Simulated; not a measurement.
# NC2OH7, r2SCAN: a self-consistent calculation at fixed positions

Program: an electronic-structure code (development build), plane waves with its own PAW datasets. The system is an isolated atom, molecule or cluster in a periodic box.

## Input

Lengths are in Å, energies in eV and positions fractional. Keys for the starting density, mixing and convergence are left out.

```yaml
crystal:
  lattice:
    - [15.900149, 0.0, 0.0]
    - [0.0, 12.698961, 0.0]
    - [0.0, 0.0, 13.012238]
  atoms:
    - { symbol: "N", position: [0.607949477, 0.500857809, 0.44774899] }
    - { symbol: C, position: [0.537314466, 0.502618575, 0.516608814] }
    - { symbol: O, position: [0.460577905, 0.480500543, 0.461255092] }
    - { symbol: C, position: [0.393974689, 0.477121469, 0.531639952] }
    - { symbol: H, position: [0.609277854, 0.427368135, 0.41173527] }
    - { symbol: H, position: [0.663047341, 0.499004926, 0.495870475] }
    - { symbol: H, position: [0.532788606, 0.578107426, 0.551159616] }
    - { symbol: H, position: [0.542567574, 0.442701276, 0.574985236] }
    - { symbol: H, position: [0.404044544, 0.421892574, 0.58826473] }
    - { symbol: H, position: [0.336952659, 0.46284944, 0.488814096] }
    - { symbol: H, position: [0.388617542, 0.554990005, 0.564238436] }
kpoints:
  mp_grid: { grid: [1, 1, 1], shift: [0.0, 0.0, 0.0] }
magnetization:
  spin_polarized: false
scf:
  occupations: { method: fixed }
  lower_state_search: "off"
hamiltonian:
  pseudopotentials: { kind: paw }
  xc: r2scan
basis:
  ecutwfc: 500
```

## Result

- Free energy: -1568.1950 eV per cell, -142.5632 eV per atom (its zero depends on the PAW datasets)
- Valence electrons: 26
- k-points at the start of the run: 1
- Spin: not polarised

Electrons near each atom are the smooth valence density's integral over a sphere (radii in Å: N 1.02, C 1.06, O 0.95, H 0.66). The spheres may overlap, only waves up to 11 Å⁻¹ are summed, and the values aren't ionic charges.

| Atom | Electrons |
|---|---|
| N 1 | 5.43 |
| C 2 | 4.91 |
| O 3 | 5.99 |
| C 4 | 4.92 |
| H 5 | 0.92 |
| H 6 | 0.87 |
| H 7 | 0.94 |
| H 8 | 0.93 |
| H 9 | 0.97 |
| H 10 | 0.90 |
| H 11 | 0.91 |

Long-wave Fourier components of the smooth valence density, as its integral over the cell times exp(-iG·r), in electrons:

| h k l | d, Å | Re | Im |
|---|---|---|---|
| 1 0 0 | 15.900 | -21.8 | -0.01 |
| 0 0 1 | 13.012 | -24.3 | -0.98 |
| 0 1 0 | 12.699 | -24.8 | -1.76 |
| 1 0 1 | 10.070 | 22.0 | 0.87 |
| 1 0 -1 | 10.070 | 18.7 | -0.69 |
| 1 1 0 | 9.923 | 20.2 | 1.38 |
| 1 -1 0 | 9.923 | 21.4 | -1.48 |
| 0 1 1 | 9.088 | 23.1 | 2.66 |
| 0 1 -1 | 9.088 | 23.3 | 0.56 |
| 2 0 0 | 7.950 | 11.8 | 0.10 |
| 1 1 1 | 7.890 | -20.3 | -2.30 |
| 1 1 -1 | 7.890 | -17.4 | -0.36 |
| 1 -1 1 | 7.890 | -21.7 | 0.56 |
| 1 -1 -1 | 7.890 | -18.3 | 1.98 |

This state isn't known to be the ground state.
